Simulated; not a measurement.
# BSb, r2SCAN: a self-consistent calculation at fixed positions

Program: an electronic-structure code (development build), plane waves with its own PAW datasets. The cell is a known structure type with other elements put in, then strained and with its atoms displaced. It was generated, and needn't be a real material.

## Input

Lengths are in Å, energies in eV and positions fractional. Keys for the starting density, mixing and convergence are left out.

```yaml
crystal:
  lattice:
    - [-0.012143, 2.620688, 2.620617]
    - [2.626856, -0.017192, 2.625665]
    - [2.618883, 2.617763, -0.009218]
  atoms:
    - { symbol: B, position: [0.468236, 0.498619, 0.525061] }
    - { symbol: Sb, position: [0.028172, 0.97977, 0.981929] }
kpoints:
  mp_grid: { grid: [6, 6, 6], shift: [0.0, 0.5, 0.5] }
magnetization:
  spin_polarized: false
scf:
  occupations: { method: fermi_dirac, width: 0.1322 }
  lower_state_search: "off"
hamiltonian:
  pseudopotentials: { kind: paw }
  xc: r2scan
basis:
  ecutwfc: 500
```

## Result

- Free energy: -6653.4746 eV per cell, -3326.7373 eV per atom (its zero depends on the PAW datasets)
- Energy extrapolated to zero smearing: -6653.4398 eV per cell
- Valence electrons: 18
- k-points at the start of the run: 108
- Spin: not polarised

Electrons near each atom are the smooth valence density's integral over a sphere (radii in Å: B 1.15, Sb 1.40). The spheres may overlap, only waves up to 11 Å⁻¹ are summed, and the values aren't ionic charges.

| Atom | Electrons |
|---|---|
| B 1 | 2.41 |
| Sb 2 | 13.02 |

Long-wave Fourier components of the smooth valence density, as the integral over the cell of the density times exp(-iG·r), in electrons:

| h k l | d, Å | Re | Im |
|---|---|---|---|
| 0 1 0 | 3.046 | 7.51 | 1.12 |
| 1 0 0 | 3.039 | 7.46 | -1.86 |
| 0 0 1 | 3.034 | 7.52 | 1.23 |
| 1 1 1 | 3.020 | 7.53 | 0.49 |
| 0 1 1 | 2.629 | 8.61 | 1.70 |
| 1 0 1 | 2.628 | 8.84 | -0.45 |
| 1 1 0 | 2.628 | 8.82 | -0.17 |
| 1 -1 0 | 1.866 | 5.36 | -1.54 |
| 0 1 -1 | 1.863 | 5.60 | 0.12 |
| 1 0 -1 | 1.860 | 5.36 | -1.42 |
| 1 2 1 | 1.857 | 5.45 | 1.02 |
| 2 1 1 | 1.853 | 5.52 | -0.53 |
| 1 1 2 | 1.851 | 5.46 | 0.90 |
| 1 -1 1 | 1.590 | 4.20 | -0.83 |

This state isn't known to be the ground state.
